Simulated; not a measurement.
# Pd2SmAg3, r2SCAN: a self-consistent calculation at fixed positions

Program: an electronic-structure code (development build), plane waves with its own PAW datasets. The cell is a known structure type with other elements put in, then strained and with its atoms displaced. It was generated, and needn't be a real material.

## Input

Lengths are in Å, energies in eV and positions fractional. Keys for the starting density, mixing and convergence are left out.

```yaml
crystal:
  lattice:
    - [2.84416, 5.071537, -0.002781]
    - [-2.853093, 5.076694, 0.11445]
    - [-0.090953, 0.05002, 4.559131]
  atoms:
    - { symbol: Pd, position: [0.381215, 0.338031, 0.958346] }
    - { symbol: Pd, position: [0.735956, 0.644378, 0.030468] }
    - { symbol: Sm, position: [0.020998, 0.98016, 0.880405] }
    - { symbol: Ag, position: [0.50126, 0.497541, 0.494798] }
    - { symbol: Ag, position: [0.485571, 0.967074, 0.522103] }
    - { symbol: Ag, position: [0.938836, 0.484871, 0.573845] }
kpoints:
  mp_grid: { grid: [4, 4, 4], shift: [0.0, 0.0, 0.0] }
magnetization:
  spin_polarized: false
scf:
  occupations: { method: gaussian, width: 0.176 }
  lower_state_search: standard
hamiltonian:
  pseudopotentials: { kind: paw }
  xc: r2scan
basis:
  ecutwfc: 500
```

## Result

- Free energy: -45036.4627 eV per cell, -7506.0771 eV per atom (its zero depends on the PAW datasets)
- Energy extrapolated to zero smearing: -45036.4092 eV per cell
- Valence electrons: 109
- k-points at the start of the run: 36
- Spin: not polarised

Electrons near each atom are the smooth valence density's integral over a sphere (radii in Å: Pd 1.40, Sm 1.40, Ag 1.40). The spheres may overlap, only waves up to 11 Å⁻¹ are summed, and the values aren't ionic charges.

| Atom | Electrons |
|---|---|
| Pd 1 | 17.23 |
| Pd 2 | 17.36 |
| Sm 3 | 13.59 |
| Ag 4 | 18.21 |
| Ag 5 | 18.11 |
| Ag 6 | 18.35 |

Long-wave Fourier components of the smooth valence density, as its integral over the cell times exp(-iG·r), in electrons:

| h k l | d, Å | Re | Im |
|---|---|---|---|
| 1 1 0 | 5.073 | -15.6 | -7.68 |
| 0 1 0 | 4.968 | -21.9 | 2.07 |
| 1 0 0 | 4.963 | -17.8 | 7.96 |
| 0 0 1 | 4.556 | -7.87 | 17.8 |
| 0 1 1 | 3.437 | 9.61 | 1.41 |
| 1 1 1 | 3.427 | 4.24 | 13.2 |
| 1 0 -1 | 3.398 | 9.29 | -8.81 |
| 1 1 -1 | 3.353 | 7.09 | 12.9 |
| 1 0 1 | 3.316 | 15.9 | 8.16 |
| 0 1 -1 | 3.283 | 1.25 | -3.55 |
| 1 2 0 | 2.909 | 17.4 | -4.37 |
| 2 1 0 | 2.906 | 17.0 | -20.2 |
| 1 -1 0 | 2.847 | 16.5 | -13.5 |
| 2 2 0 | 2.537 | 25.0 | 21.4 |

This state isn't known to be the ground state.
